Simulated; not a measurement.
# Dy6Ga8Cl2, PBEsol: a self-consistent calculation at fixed positions

Program: an electronic-structure code (development build), plane waves with its own PAW datasets. The cell is a known structure type with other elements put in, at an estimated volume. It was generated, and needn't be a real material.

## Input

Lengths are in Å, energies in eV and positions fractional. Keys for the starting density, mixing and convergence are left out.

```yaml
crystal:
  lattice:
    - [-3.93687538, 3.93687538, 5.4494]
    - [3.93687538, -3.93687538, 5.4494]
    - [3.93687538, 3.93687538, -5.4494]
  atoms:
    - { symbol: Dy, position: [0.25, 0.25, 0.0] }
    - { symbol: Dy, position: [0.75, 0.75, 0.0] }
    - { symbol: Dy, position: [0.66085, 0.83915, 0.5] }
    - { symbol: Dy, position: [0.83915, 0.33915, 0.1783] }
    - { symbol: Dy, position: [0.33915, 0.16085, 0.5] }
    - { symbol: Dy, position: [0.16085, 0.66085, 0.8217] }
    - { symbol: Ga, position: [0.34153, 0.55477, 0.5] }
    - { symbol: Ga, position: [0.55477, 0.05477, 0.21324] }
    - { symbol: Ga, position: [0.05477, 0.84153, 0.5] }
    - { symbol: Ga, position: [0.84153, 0.34153, 0.78676] }
    - { symbol: Ga, position: [0.15847, 0.65847, 0.21324] }
    - { symbol: Ga, position: [0.94523, 0.15847, 0.5] }
    - { symbol: Ga, position: [0.44523, 0.94523, 0.78676] }
    - { symbol: Ga, position: [0.65847, 0.44523, 0.5] }
    - { symbol: Cl, position: [0.0, 0.0, 0.0] }
    - { symbol: Cl, position: [0.5, 0.5, 0.0] }
kpoints:
  mp_grid: { grid: [3, 3, 3], shift: [0.0, 0.0, 0.0] }
magnetization:
  spin_polarized: false
scf:
  occupations: { method: fermi_dirac }
  lower_state_search: "off"
hamiltonian:
  pseudopotentials: { kind: paw }
  xc: pbesol
basis:
  ecutwfc: 420
```

## Result

- Free energy: -95041.0480 eV per cell, -5940.0655 eV per atom (its zero depends on the PAW datasets)
- Energy extrapolated to zero smearing: -95038.7461 eV per cell
- Valence electrons: 238
- k-points at the start of the run: 6
- Spin: not polarised

Electrons near each atom are the smooth valence density's integral over a sphere (radii in Å: Dy 1.40, Ga 1.40, Cl 1.28). The spheres may overlap, only waves up to 11 Å⁻¹ are summed, and the values aren't ionic charges.

| Atom | Electrons |
|---|---|
| Dy 1 | 17.98 |
| Dy 2 | 17.98 |
| Dy 3 | 17.88 |
| Dy 4 | 17.88 |
| Dy 5 | 17.88 |
| Dy 6 | 17.88 |
| Ga 7 | 12.23 |
| Ga 8 | 12.23 |
| Ga 9 | 12.23 |
| Ga 10 | 12.23 |
| Ga 11 | 12.23 |
| Ga 12 | 12.23 |
| Ga 13 | 12.23 |
| Ga 14 | 12.23 |
| Cl 15 | 6.28 |
| Cl 16 | 6.28 |

Long-wave Fourier components of the smooth valence density, as its integral over the cell times exp(-iG·r), in electrons:

| h k l | d, Å | Re | Im |
|---|---|---|---|
| 0 0 1 | 5.568 | -9.41 | 0.00 |
| 1 -1 0 | 5.568 | -9.41 | 0.00 |
| 1 1 -1 | 5.449 | -28.0 | 0.00 |
| 1 -1 1 | 3.937 | -6.04 | 0.00 |
| 1 -1 -1 | 3.937 | -6.04 | 0.00 |
| 0 2 -1 | 3.894 | -12.1 | 0.00 |
| 1 1 0 | 3.894 | -12.1 | 0.00 |
| 1 1 -2 | 3.894 | -12.1 | 0.00 |
| 2 0 -1 | 3.894 | -12.1 | 0.00 |
| 0 1 1 | 3.351 | -22.6 | 0.00 |
| 0 1 -2 | 3.351 | 22.6 | 0.00 |
| 1 0 1 | 3.351 | 22.6 | 0.00 |
| 1 0 -2 | 3.351 | -22.6 | 0.00 |
| 1 -2 0 | 3.351 | 22.6 | 0.00 |

This state isn't known to be the ground state.
